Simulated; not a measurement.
# GaCo3N, revPBE0: a self-consistent calculation at fixed positions

Program: an electronic-structure code (development build), plane waves with its own PAW datasets. The cell is a known structure type with other elements put in, at an estimated volume. It was generated, and needn't be a real material.

## Input

Lengths are in Å, energies in eV and positions fractional. Keys for the starting density, mixing and convergence are left out.

```yaml
crystal:
  lattice:
    - [3.748057, 0.0, 0.0]
    - [0.0, 3.748057, 0.0]
    - [0.0, 0.0, 3.748057]
  atoms:
    - { symbol: Ga, position: [0.0, 0.0, 0.0] }
    - { symbol: Co, position: [0.0, 0.5, 0.5], spin: 3.0 }
    - { symbol: Co, position: [0.5, 0.0, 0.5], spin: 3.0 }
    - { symbol: Co, position: [0.5, 0.5, 0.0], spin: 3.0 }
    - { symbol: "N", position: [0.5, 0.5, 0.5] }
kpoints:
  mp_grid: { grid: [5, 5, 5], shift: [0, 0, 0] }
magnetization:
  spin_polarized: true
scf:
  occupations: { method: fermi_dirac }
hamiltonian:
  pseudopotentials: { kind: paw }
  xc: revpbe0
basis:
  ecutwfc: 420
```

## Result

- Free energy: -19552.1262 eV per cell, -3910.4252 eV per atom (its zero depends on the PAW datasets)
- Energy extrapolated to zero smearing: -19552.1204 eV per cell
- Valence electrons: 69
- k-points at the start of the run: 10
- Spin: collinear
- Total spin moment of the cell: about 4.8 μB

Electrons near each atom are the smooth valence density's integral over a sphere (radii in Å: Ga 1.40, Co 1.39, N 1.02). The spheres may overlap, only waves up to 11 Å⁻¹ are summed, and the values aren't ionic charges. The spin moments are the program's own, from other spheres that don't overlap.

| Atom | Electrons | Spin moment, μB |
|---|---|---|
| Ga 1 | 12.28 | -0.04 |
| Co 2 | 17.47 | 1.56 |
| Co 3 | 17.47 | 1.56 |
| Co 4 | 17.47 | 1.56 |
| N 5 | 5.34 | 0.17 |

Long-wave Fourier components of the smooth valence density, as its integral over the cell times exp(-iG·r), in electrons:

| h k l | d, Å | Re | Im |
|---|---|---|---|
| 0 0 1 | 3.748 | -7.57 | 0.00 |
| 0 1 0 | 3.748 | -7.57 | 0.00 |
| 1 0 0 | 3.748 | -7.57 | 0.00 |
| 0 1 1 | 2.650 | -0.36 | 0.00 |
| 0 1 -1 | 2.650 | -0.43 | 0.00 |
| 1 0 1 | 2.650 | -0.36 | 0.00 |
| 1 0 -1 | 2.650 | -0.43 | 0.00 |
| 1 1 0 | 2.650 | -0.43 | 0.00 |
| 1 -1 0 | 2.650 | -0.36 | 0.00 |
| 1 1 1 | 2.164 | 35.6 | 0.00 |
| 1 1 -1 | 2.164 | 35.8 | 0.00 |
| 1 -1 1 | 2.164 | 35.6 | 0.00 |
| 1 -1 -1 | 2.164 | 35.6 | 0.00 |
| 0 0 2 | 1.874 | 35.6 | 0.00 |

This state isn't known to be the ground state. A hybrid can settle in a wrong state on a partly filled d or f shell, so these values are doubtful.
